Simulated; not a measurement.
# Se4Cu4, revPBE: a self-consistent calculation at fixed positions

Program: an electronic-structure code (development build), plane waves with its own PAW datasets. The cell is a known structure type with other elements put in, at an estimated volume. It was generated, and needn't be a real material.

## Input

Lengths are in Å, energies in eV and positions fractional. Keys for the starting density, mixing and convergence are left out.

```yaml
crystal:
  lattice:
    - [10.47350494, 0.0, 0.0]
    - [0.0, 3.84273096, 0.0]
    - [0.0, 0.0, 4.0903534]
  atoms:
    - { symbol: Se, position: [0.357, 0.25, 0.016] }
    - { symbol: Se, position: [0.143, 0.75, 0.516] }
    - { symbol: Se, position: [0.857, 0.25, 0.484] }
    - { symbol: Se, position: [0.643, 0.75, 0.984] }
    - { symbol: Cu, position: [0.123, 0.25, 0.091], spin: 1.0 }
    - { symbol: Cu, position: [0.377, 0.75, 0.591], spin: 1.0 }
    - { symbol: Cu, position: [0.623, 0.25, 0.409], spin: 1.0 }
    - { symbol: Cu, position: [0.877, 0.75, 0.909], spin: 1.0 }
kpoints:
  mp_grid: { grid: [2, 5, 5], shift: [0.0, 0.5, 0.5] }
magnetization:
  spin_polarized: true
scf:
  occupations: { method: fermi_dirac }
hamiltonian:
  pseudopotentials: { kind: paw }
  xc: revpbe
basis:
  ecutwfc: 420
```

## Result

- Free energy: -48407.5077 eV per cell, -6050.9385 eV per atom (its zero depends on the PAW datasets)
- Energy extrapolated to zero smearing: -48407.3893 eV per cell
- Valence electrons: 140
- k-points at the start of the run: 18
- Spin: collinear, with every site's spin moment under 0.01 μB

Electrons near each atom are the smooth valence density's integral over a sphere (radii in Å: Se 1.40, Cu 1.40). The spheres may overlap, only waves up to 11 Å⁻¹ are summed, and the values aren't ionic charges.

| Atom | Electrons |
|---|---|
| Se 1 | 14.89 |
| Se 2 | 14.89 |
| Se 3 | 14.89 |
| Se 4 | 14.89 |
| Cu 5 | 18.22 |
| Cu 6 | 18.22 |
| Cu 7 | 18.22 |
| Cu 8 | 18.22 |

Long-wave Fourier components of the smooth valence density, as the integral over the cell of the density times exp(-iG·r), in electrons:

| h k l | d, Å | Re | Im |
|---|---|---|---|
| 2 0 0 | 5.237 | -10.8 | 0.00 |
| 1 0 1 | 3.810 | 7.49 | 0.00 |
| 1 0 -1 | 3.810 | 7.49 | 0.00 |
| 2 0 1 | 3.224 | -28.0 | 0.00 |
| 2 0 -1 | 3.224 | 28.0 | 0.00 |
| 2 1 0 | 3.098 | -15.7 | 0.00 |
| 2 -1 0 | 3.098 | 15.7 | 0.00 |
| 0 1 1 | 2.801 | -34.6 | 0.00 |
| 0 1 -1 | 2.801 | 34.6 | 0.00 |
| 1 1 1 | 2.706 | -63.8 | 0.00 |
| 1 1 -1 | 2.706 | -63.8 | 0.00 |
| 1 -1 1 | 2.706 | 63.8 | 0.00 |
| 1 -1 -1 | 2.706 | 63.8 | 0.00 |
| 3 0 1 | 2.655 | 4.27 | 0.00 |

This state isn't known to be the ground state.
